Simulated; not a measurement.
# NiLa, PBE0: a self-consistent calculation at fixed positions

Program: an electronic-structure code (development build), plane waves with its own PAW datasets. The cell is a known structure type with other elements put in, at an estimated volume. It was generated, and needn't be a real material.

## Input

Lengths are in Å, energies in eV and positions fractional. Keys for the starting density, mixing and convergence are left out.

```yaml
crystal:
  lattice:
    - [1.578303, 2.733699, 0.0]
    - [-1.578303, 2.733699, 0.0]
    - [0.0, 0.0, 5.239322]
  atoms:
    - { symbol: Ni, position: [0.0, 0.0, 0.0] }
    - { symbol: La, position: [0.3333, 0.3334, 0.5] }
kpoints:
  mp_grid: { grid: [5, 5, 2], shift: [0, 0, 0] }
magnetization:
  spin_polarized: false
scf:
  occupations: { method: fermi_dirac }
hamiltonian:
  pseudopotentials: { kind: paw }
  xc: pbe0
basis:
  ecutwfc: 420
```

## Result

The hybrid ran on the mesh above. Its free energy and density were then corrected to a 7×7×4 mesh, by adding the change that a PBE run showed between the two meshes.

- Free energy: -12089.7936 eV per cell, -6044.8968 eV per atom (its zero depends on the PAW datasets)
- Valence electrons: 29
- k-points at the start of the run: 18
- Spin: not polarised

Electrons near each atom are the smooth valence density's integral over a sphere (radii in Å: Ni 1.38, La 1.40). The spheres may overlap, only waves up to 11 Å⁻¹ are summed, and the values aren't ionic charges.

| Atom | Electrons |
|---|---|
| Ni 1 | 17.29 |
| La 2 | 8.49 |

Long-wave Fourier components of the smooth valence density, as its integral over the cell times exp(-iG·r), in electrons:

| h k l | d, Å | Re | Im |
|---|---|---|---|
| 0 0 1 | 5.239 | 8.80 | 0.00 |
| 0 1 0 | 2.734 | 11.4 | -2.83 |
| 1 1 0 | 2.734 | 11.4 | 2.83 |
| 1 0 0 | 2.734 | 11.4 | -2.83 |
| 0 0 2 | 2.620 | 15.9 | 0.00 |
| 0 1 1 | 2.424 | 13.3 | 2.17 |
| 0 1 -1 | 2.424 | 13.3 | 2.17 |
| 1 1 1 | 2.424 | 13.3 | -2.17 |
| 1 1 -1 | 2.424 | 13.3 | -2.17 |
| 1 0 1 | 2.424 | 13.3 | 2.17 |
| 1 0 -1 | 2.424 | 13.3 | 2.17 |
| 0 1 2 | 1.891 | 9.52 | -0.93 |
| 0 1 -2 | 1.891 | 9.52 | -0.93 |
| 1 0 2 | 1.891 | 9.52 | -0.93 |

This state isn't known to be the ground state.
